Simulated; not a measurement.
# CuO2Ca2Br2, r2SCAN: a self-consistent calculation at fixed positions

Program: an electronic-structure code (development build), plane waves with its own PAW datasets. The cell is strained, with displaced atoms. It was generated, and needn't be a real material.

## Input

Lengths are in Å, energies in eV and positions fractional. Keys for the starting density, mixing and convergence are left out.

```yaml
crystal:
  lattice:
    - [0.065209, 3.627725, 0.047615]
    - [3.778047, 0.065209, -0.040405]
    - [2.011635, 1.7404, -8.813971]
  atoms:
    - { symbol: Cu, position: [0.015728, 0.971081, 0.004906] }
    - { symbol: O, position: [0.474456, 0.013557, 0.9962] }
    - { symbol: O, position: [0.9939, 0.539147, 0.990319] }
    - { symbol: Ca, position: [0.409897, 0.392398, 0.187991] }
    - { symbol: Ca, position: [0.563529, 0.600193, 0.816931] }
    - { symbol: Br, position: [0.149018, 0.164483, 0.659584] }
    - { symbol: Br, position: [0.830999, 0.817026, 0.327101] }
kpoints:
  mp_grid: { grid: [5, 5, 2], shift: [0.0, 0.0, 0.5] }
magnetization:
  spin_polarized: true
scf:
  occupations: { method: fermi_dirac, width: 0.0158 }
hamiltonian:
  pseudopotentials: { kind: paw }
  xc: r2scan
basis:
  ecutwfc: 500
```

## Result

- Free energy: -17005.7830 eV per cell, -2429.3976 eV per atom (its zero depends on the PAW datasets)
- Energy extrapolated to zero smearing: -17005.7822 eV per cell
- Valence electrons: 65
- k-points at the start of the run: 25
- Spin: collinear, with every site's spin moment under 0.01 μB

Electrons near each atom are the smooth valence density's integral over a sphere (radii in Å: Cu 1.40, O 0.95, Ca 1.40, Br 1.40). The spheres may overlap, only waves up to 11 Å⁻¹ are summed, and the values aren't ionic charges.

| Atom | Electrons |
|---|---|
| Cu 1 | 20.43 |
| O 2 | 5.87 |
| O 3 | 5.85 |
| Ca 4 | 8.53 |
| Ca 5 | 8.57 |
| Br 6 | 6.21 |
| Br 7 | 6.23 |

Long-wave Fourier components of the smooth valence density, as its integral over the cell times exp(-iG·r), in electrons:

| h k l | d, Å | Re | Im |
|---|---|---|---|
| 0 0 1 | 8.814 | 30.8 | -0.40 |
| 0 0 2 | 4.407 | 12.6 | -0.22 |
| 0 1 1 | 3.708 | 8.43 | 3.32 |
| 0 1 0 | 3.676 | 8.83 | 3.61 |
| 1 0 0 | 3.569 | 8.30 | -2.83 |
| 1 0 1 | 3.533 | 8.95 | -2.73 |
| 0 1 2 | 3.208 | 9.53 | 1.21 |
| 0 1 -1 | 3.146 | 11.1 | 4.05 |
| 1 0 -1 | 3.121 | 9.30 | -1.77 |
| 1 0 2 | 3.050 | 11.6 | -3.29 |
| 0 0 3 | 2.938 | 18.2 | 1.00 |
| 1 1 1 | 2.663 | 19.9 | 2.56 |
| 0 1 3 | 2.605 | 24.8 | 1.52 |
| 1 -1 0 | 2.570 | 18.7 | -5.27 |

This state isn't known to be the ground state.
